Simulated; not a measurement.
# N4Ba8H4, PBE: a self-consistent calculation at fixed positions

Program: an electronic-structure code (development build), plane waves with its own PAW datasets. The cell is strained, with displaced atoms. It was generated, and needn't be a real material.

## Input

Lengths are in Å, energies in eV and positions fractional. Keys for the starting density, mixing and convergence are left out.

```yaml
crystal:
  lattice:
    - [8.032911, -0.251445, 0.035685]
    - [-4.234213, 6.753682, -0.10419]
    - [0.10286, -2.293902, 6.90756]
  atoms:
    - { symbol: "N", position: [0.204332, 0.002513, 0.489727] }
    - { symbol: "N", position: [0.257606, 0.466297, 0.476111] }
    - { symbol: "N", position: [0.740466, 0.951892, 0.466852] }
    - { symbol: "N", position: [0.723222, 0.44097, 0.440946] }
    - { symbol: Ba, position: [0.138603, 0.277077, 0.741795] }
    - { symbol: Ba, position: [0.086257, 0.688737, 0.684009] }
    - { symbol: Ba, position: [0.635347, 0.255239, 0.705767] }
    - { symbol: Ba, position: [0.559697, 0.716518, 0.729993] }
    - { symbol: Ba, position: [0.358522, 0.254391, 0.279458] }
    - { symbol: Ba, position: [0.351914, 0.733689, 0.231668] }
    - { symbol: Ba, position: [0.905195, 0.294688, 0.314452] }
    - { symbol: Ba, position: [0.85499, 0.74287, 0.294265] }
    - { symbol: H, position: [0.944018, 0.951072, 0.981602] }
    - { symbol: H, position: [0.004869, 0.462927, 0.981993] }
    - { symbol: H, position: [0.50391, 0.981165, 0.007489] }
    - { symbol: H, position: [0.465415, 0.486864, 0.003639] }
kpoints:
  mp_grid: { grid: [3, 3, 3], shift: [0.5, 0.0, 0.5] }
magnetization:
  spin_polarized: false
scf:
  occupations: { method: fermi_dirac }
  lower_state_search: "off"
hamiltonian:
  pseudopotentials: { kind: paw }
  xc: pbe
basis:
  ecutwfc: 420
```

## Result

- Free energy: -49200.2858 eV per cell, -3075.0179 eV per atom (its zero depends on the PAW datasets)
- Energy extrapolated to zero smearing: -49200.2780 eV per cell
- Valence electrons: 104
- k-points at the start of the run: 14
- Spin: not polarised

Electrons near each atom are the smooth valence density's integral over a sphere (radii in Å: N 1.02, Ba 1.40, H 0.66). The spheres may overlap, only waves up to 11 Å⁻¹ are summed, and the values aren't ionic charges.

| Atom | Electrons |
|---|---|
| N 1 | 4.62 |
| N 2 | 4.82 |
| N 3 | 4.62 |
| N 4 | 4.77 |
| Ba 5 | 7.47 |
| Ba 6 | 7.45 |
| Ba 7 | 7.43 |
| Ba 8 | 7.48 |
| Ba 9 | 7.55 |
| Ba 10 | 7.40 |
| Ba 11 | 7.60 |
| Ba 12 | 7.57 |
| H 13 | 0.59 |
| H 14 | 0.63 |
| H 15 | 0.61 |
| H 16 | 0.63 |

Long-wave Fourier components of the smooth valence density, as its integral over the cell times exp(-iG·r), in electrons:

| h k l | d, Å | Re | Im |
|---|---|---|---|
| 1 -1 0 | 6.938 | 0.93 | 3.58 |
| 0 0 1 | 6.877 | -27.7 | -3.82 |
| 1 0 0 | 6.580 | 1.00 | -2.66 |
| 0 1 0 | 6.255 | -9.00 | -1.72 |
| 0 1 -1 | 5.633 | 0.80 | 4.27 |
| 1 -1 1 | 5.419 | -3.73 | 0.85 |
| 1 0 -1 | 5.204 | -4.48 | -1.00 |
| 1 -1 -1 | 4.481 | 1.56 | 4.73 |
| 1 0 1 | 4.404 | -2.32 | -2.94 |
| 0 1 1 | 4.019 | 1.86 | 1.79 |
| 2 -1 0 | 4.010 | 1.57 | -5.68 |
| 1 -2 1 | 3.845 | -2.00 | 1.34 |
| 1 -2 0 | 3.791 | 6.46 | -1.82 |
| 1 1 -1 | 3.648 | 0.55 | -2.58 |

This state isn't known to be the ground state.
